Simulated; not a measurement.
# Si2PrCo2, a composed functional: a self-consistent calculation at fixed positions

Program: an electronic-structure code (development build), plane waves with its own PAW datasets. The cell is a known structure type with other elements put in, at an estimated volume. It was generated, and needn't be a real material.

## Input

Lengths are in Å, energies in eV and positions fractional. Keys for the starting density, mixing and convergence are left out.

```yaml
crystal:
  lattice:
    - [0.0, 3.964468, 0.0]
    - [3.964468, 0.0, 0.0]
    - [1.982234, 1.982234, -4.960591]
  atoms:
    - { symbol: Si, position: [0.38, 0.38, 0.24] }
    - { symbol: Si, position: [0.62, 0.62, 0.76] }
    - { symbol: Pr, position: [0.0, 0.0, 0.0] }
    - { symbol: Co, position: [0.75, 0.25, 0.5] }
    - { symbol: Co, position: [0.25, 0.75, 0.5] }
kpoints:
  mp_grid: { grid: [5, 5, 4], shift: [0.5, 0.5, 0.0] }
magnetization:
  spin_polarized: false
scf:
  occupations: { method: fermi_dirac, width: 0.0242 }
  lower_state_search: standard
hamiltonian:
  pseudopotentials: { kind: paw }
  xc: { exchange: r2scan, correlation: pbesol }
basis:
  ecutwfc: 500
```

## Result

- Free energy: -18514.8603 eV per cell, -3702.9721 eV per atom (its zero depends on the PAW datasets)
- Energy extrapolated to zero smearing: -18514.8510 eV per cell
- Valence electrons: 55
- k-points at the start of the run: 33
- Spin: not polarised

Electrons near each atom are the smooth valence density's integral over a sphere (radii in Å: Si 1.40, Pr 1.40, Co 1.39). The spheres may overlap, only waves up to 11 Å⁻¹ are summed, and the values aren't ionic charges.

| Atom | Electrons |
|---|---|
| Si 1 | 3.76 |
| Si 2 | 3.76 |
| Pr 3 | 10.45 |
| Co 4 | 16.87 |
| Co 5 | 16.87 |

Long-wave Fourier components of the smooth valence density, as its integral over the cell times exp(-iG·r), in electrons:

| h k l | d, Å | Re | Im |
|---|---|---|---|
| 0 0 1 | 4.961 | -20.7 | 0.00 |
| 0 1 0 | 3.681 | 4.61 | 0.00 |
| 0 1 1 | 3.681 | 4.61 | 0.00 |
| 1 0 0 | 3.681 | 4.61 | 0.00 |
| 1 0 1 | 3.681 | 4.61 | 0.00 |
| 1 1 1 | 2.803 | -17.7 | 0.00 |
| 1 -1 0 | 2.803 | -17.7 | 0.00 |
| 0 1 2 | 2.539 | 4.95 | 0.00 |
| 0 1 -1 | 2.539 | 4.95 | 0.00 |
| 1 0 2 | 2.539 | 4.95 | 0.00 |
| 1 0 -1 | 2.539 | 4.95 | 0.00 |
| 0 0 2 | 2.480 | 25.3 | 0.00 |
| 1 1 0 | 2.441 | 26.2 | 0.00 |
| 1 1 2 | 2.441 | 26.2 | 0.00 |

This state isn't known to be the ground state.
